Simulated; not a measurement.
# O7Be4Te, PBE: a self-consistent calculation at fixed positions

Program: an electronic-structure code (development build), plane waves with its own PAW datasets. The cell matches entry 2106455 of the Crystallography Open Database, at 0.993 times its volume per atom.

## Input

Lengths are in Å, energies in eV and positions fractional. Keys for the starting density, mixing and convergence are left out.

```yaml
crystal:
  lattice:
    - [0.0, 3.779832, 3.779832]
    - [3.779832, 0.0, 3.779832]
    - [3.779832, 3.779832, 0.0]
  atoms:
    - { symbol: O, position: [0.75, 0.75, 0.75] }
    - { symbol: O, position: [0.7468, 0.2532, 0.2532] }
    - { symbol: O, position: [0.7468, 0.2532, 0.7468] }
    - { symbol: O, position: [0.2532, 0.7468, 0.7468] }
    - { symbol: O, position: [0.2532, 0.7468, 0.2532] }
    - { symbol: O, position: [0.7468, 0.7468, 0.2532] }
    - { symbol: O, position: [0.2532, 0.2532, 0.7468] }
    - { symbol: Be, position: [0.627, 0.627, 0.627] }
    - { symbol: Be, position: [0.119, 0.627, 0.627] }
    - { symbol: Be, position: [0.627, 0.627, 0.119] }
    - { symbol: Be, position: [0.627, 0.119, 0.627] }
    - { symbol: Te, position: [0.0, 0.0, 0.0] }
kpoints:
  mp_grid: { grid: [4, 4, 4], shift: [0.0, 0.0, 0.0] }
magnetization:
  spin_polarized: false
scf:
  occupations: { method: fermi_dirac }
  lower_state_search: "off"
hamiltonian:
  pseudopotentials: { kind: paw }
  xc: pbe
basis:
  ecutwfc: 420
```

## Result

- Free energy: -11331.3074 eV per cell, -944.2756 eV per atom (its zero depends on the PAW datasets)
- Energy extrapolated to zero smearing: -11331.3074 eV per cell
- Valence electrons: 66
- k-points at the start of the run: 8
- Spin: not polarised

Electrons near each atom are the smooth valence density's integral over a sphere (radii in Å: O 0.95, Be 1.31, Te 1.40). The spheres may overlap, only waves up to 11 Å⁻¹ are summed, and the values aren't ionic charges.

| Atom | Electrons |
|---|---|
| O 1 | 5.98 |
| O 2 | 5.90 |
| O 3 | 5.90 |
| O 4 | 5.90 |
| O 5 | 5.90 |
| O 6 | 5.90 |
| O 7 | 5.90 |
| Be 8 | 4.62 |
| Be 9 | 4.62 |
| Be 10 | 4.62 |
| Be 11 | 4.62 |
| Te 12 | 15.40 |

Long-wave Fourier components of the smooth valence density, as the integral over the cell of the density times exp(-iG·r), in electrons:

| h k l | d, Å | Re | Im |
|---|---|---|---|
| 0 0 1 | 4.365 | 9.67 | 6.71 |
| 0 1 0 | 4.365 | 9.67 | 6.71 |
| 1 0 0 | 4.365 | 9.67 | 6.71 |
| 1 1 1 | 4.365 | 9.67 | -6.71 |
| 0 1 1 | 3.780 | 15.6 | 0.00 |
| 1 0 1 | 3.780 | 15.6 | 0.00 |
| 1 1 0 | 3.780 | 15.6 | 0.00 |
| 0 1 -1 | 2.673 | 4.03 | 0.00 |
| 1 0 -1 | 2.673 | 4.03 | 0.00 |
| 1 1 2 | 2.673 | 4.03 | 0.00 |
| 1 -1 0 | 2.673 | 4.03 | 0.00 |
| 1 2 1 | 2.673 | 4.03 | 0.00 |
| 2 1 1 | 2.673 | 4.03 | 0.00 |
| 0 1 2 | 2.279 | 7.60 | -3.40 |

This state isn't known to be the ground state.
